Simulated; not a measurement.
# F6KVCs2, r2SCAN +U: a self-consistent calculation at fixed positions

Program: an electronic-structure code (development build), plane waves with its own PAW datasets. The cell is a slab in vacuum. It was generated, and needn't be a real material.

## Input

Lengths are in Å, energies in eV and positions fractional. Keys for the starting density, mixing and convergence are left out.

```yaml
crystal:
  lattice:
    - [6.33583, 0.0, 0.0]
    - [3.177915, 5.547892, 0.0]
    - [0.0, 0.0, 21.20648569]
  atoms:
    - { symbol: F, position: [0.893542, 0.322774, 0.45179279] }
    - { symbol: F, position: [0.357496, 0.875493, 0.45201397] }
    - { symbol: F, position: [0.529456, 0.069922, 0.59917923] }
    - { symbol: F, position: [0.106607, 0.495663, 0.59549918] }
    - { symbol: F, position: [0.534383, 0.489084, 0.59781734] }
    - { symbol: F, position: [0.900634, 0.875204, 0.45253313] }
    - { symbol: K, position: [0.729709, 0.70155, 0.52626606] }
    - { symbol: V, position: [0.023553, 0.036005, 0.40082077], spin: 2.0 }
    - { symbol: Cs, position: [0.358891, 0.365133, 0.4608134] }
    - { symbol: Cs, position: [0.043636, 0.009695, 0.5842385] }
kpoints:
  mp_grid: { grid: [4, 3, 1], shift: [0.0, 0.0, 0.0] }
magnetization:
  spin_polarized: true
scf:
  occupations: { method: fermi_dirac }
hamiltonian:
  pseudopotentials: { kind: paw }
  xc: r2scan
  hubbard:
    projectors: all-electron-ortho-atomic
    sites: [{ species: V, l: d, u_eff: 5.22 }]
efield:
  axis: 3
  dipole_correction: true
  amplitude: -0.049
basis:
  ecutwfc: 500
```

## Result

- Free energy: -20692.9917 eV per cell, -2069.2992 eV per atom (its zero depends on the PAW datasets)
- Energy extrapolated to zero smearing: -20692.9142 eV per cell
- Valence electrons: 82
- k-points at the start of the run: 7
- Spin: collinear
- Total spin moment of the cell: about 2.0 μB

Electrons near each atom are the smooth valence density's integral over a sphere (radii in Å: F 0.96, K 1.40, V 1.40, Cs 1.40). The spheres may overlap, only waves up to 11 Å⁻¹ are summed, and the values aren't ionic charges. The spin moments are the program's own, from other spheres that don't overlap.

| Atom | Electrons | Spin moment, μB |
|---|---|---|
| F 1 | 6.74 | 0.00 |
| F 2 | 6.70 | -0.01 |
| F 3 | 6.54 | -0.38 |
| F 4 | 6.56 | -0.35 |
| F 5 | 6.52 | -0.42 |
| F 6 | 6.76 | 0.00 |
| K 7 | 7.89 | 0.00 |
| V 8 | 12.10 | 2.10 |
| Cs 9 | 6.67 | 0.00 |
| Cs 10 | 6.68 | 0.00 |

Eigenvalues of the Hubbard occupation matrices (spin up; spin down):

- V 8 3d: 0.08 0.10 0.96 0.99 1.00; 0.03 0.03 0.03 0.07 0.08

Long-wave Fourier components of the smooth valence density, as its integral over the cell times exp(-iG·r), in electrons:

| h k l | d, Å | Re | Im |
|---|---|---|---|
| 0 0 1 | 21.206 | -72.4 | 2.38 |
| 0 0 2 | 10.603 | 47.3 | -2.33 |
| 0 0 3 | 7.069 | -16.0 | -1.40 |
| 0 1 0 | 5.548 | 9.69 | -0.52 |
| 1 1 0 | 5.506 | 7.30 | -2.64 |
| 1 0 0 | 5.498 | 10.4 | 0.47 |
| 0 1 1 | 5.367 | -8.30 | -9.02 |
| 0 1 -1 | 5.367 | -7.57 | 7.89 |
| 1 1 1 | 5.330 | -10.7 | -4.35 |
| 1 1 -1 | 5.330 | 0.07 | 9.84 |
| 1 0 1 | 5.322 | -9.62 | -10.2 |
| 1 0 -1 | 5.322 | -8.15 | 7.81 |
| 0 0 4 | 5.302 | -10.8 | 8.17 |
| 0 1 2 | 4.916 | 4.36 | 17.2 |

This state isn't known to be the ground state.
